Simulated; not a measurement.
# C3SH6, LC-ωPBE: a self-consistent calculation at fixed positions

Program: an electronic-structure code (development build), plane waves with its own PAW datasets. The system is an isolated atom, molecule or cluster in a periodic box.

## Input

Lengths are in Å, energies in eV and positions fractional. Keys for the starting density, mixing and convergence are left out.

```yaml
crystal:
  lattice:
    - [10.779103, 0.0, 0.0]
    - [0.0, 10.945297, 0.0]
    - [0.0, 0.0, 10.385588]
  atoms:
    - { symbol: C, position: [0.488351387, 0.460167839, 0.437978568] }
    - { symbol: C, position: [0.426386193, 0.435454963, 0.566294103] }
    - { symbol: C, position: [0.537152937, 0.587524535, 0.434310546] }
    - { symbol: S, position: [0.653817665, 0.623921832, 0.515987261] }
    - { symbol: H, position: [0.415156695, 0.448478723, 0.359299343] }
    - { symbol: H, position: [0.558471131, 0.395633303, 0.418737847] }
    - { symbol: H, position: [0.346182335, 0.496503613, 0.574806621] }
    - { symbol: H, position: [0.395171923, 0.340925882, 0.56237095] }
    - { symbol: H, position: [0.49098931, 0.448386558, 0.640700657] }
    - { symbol: H, position: [0.487307046, 0.659074118, 0.380767178] }
kpoints:
  mp_grid: { grid: [1, 1, 1], shift: [0, 0, 0] }
magnetization:
  spin_polarized: false
scf:
  occupations: { method: fixed }
hamiltonian:
  pseudopotentials: { kind: paw }
  xc: lc_wpbe
basis:
  ecutwfc: 420
```

## Result

- Free energy: -1754.0472 eV per cell, -175.4047 eV per atom (its zero depends on the PAW datasets)
- Valence electrons: 24
- k-points at the start of the run: 1
- Spin: not polarised

Electrons near each atom are the smooth valence density's integral over a sphere (radii in Å: C 1.06, S 1.32, H 0.66). The spheres may overlap, only waves up to 11 Å⁻¹ are summed, and the values aren't ionic charges.

| Atom | Electrons |
|---|---|
| C 1 | 4.73 |
| C 2 | 4.70 |
| C 3 | 4.48 |
| S 4 | 5.75 |
| H 5 | 0.83 |
| H 6 | 0.93 |
| H 7 | 0.87 |
| H 8 | 0.88 |
| H 9 | 0.93 |
| H 10 | 0.86 |

Long-wave Fourier components of the smooth valence density, as its integral over the cell times exp(-iG·r), in electrons:

| h k l | d, Å | Re | Im |
|---|---|---|---|
| 0 1 0 | 10.945 | -19.1 | 2.32 |
| 1 0 0 | 10.779 | -19.1 | 2.02 |
| 0 0 1 | 10.386 | -20.6 | -1.10 |
| 1 1 0 | 7.680 | 10.8 | -1.60 |
| 1 -1 0 | 7.680 | 20.2 | 0.09 |
| 0 1 1 | 7.534 | 17.6 | -1.39 |
| 0 1 -1 | 7.534 | 15.2 | -3.16 |
| 1 0 1 | 7.479 | 17.1 | -0.61 |
| 1 0 -1 | 7.479 | 15.4 | -3.70 |
| 1 1 1 | 6.175 | -10.8 | 0.06 |
| 1 1 -1 | 6.175 | -7.01 | 3.59 |
| 1 -1 1 | 6.175 | -17.0 | -0.61 |
| 1 -1 -1 | 6.175 | -17.9 | 0.77 |
| 0 2 0 | 5.473 | 8.72 | -1.52 |

This state isn't known to be the ground state.
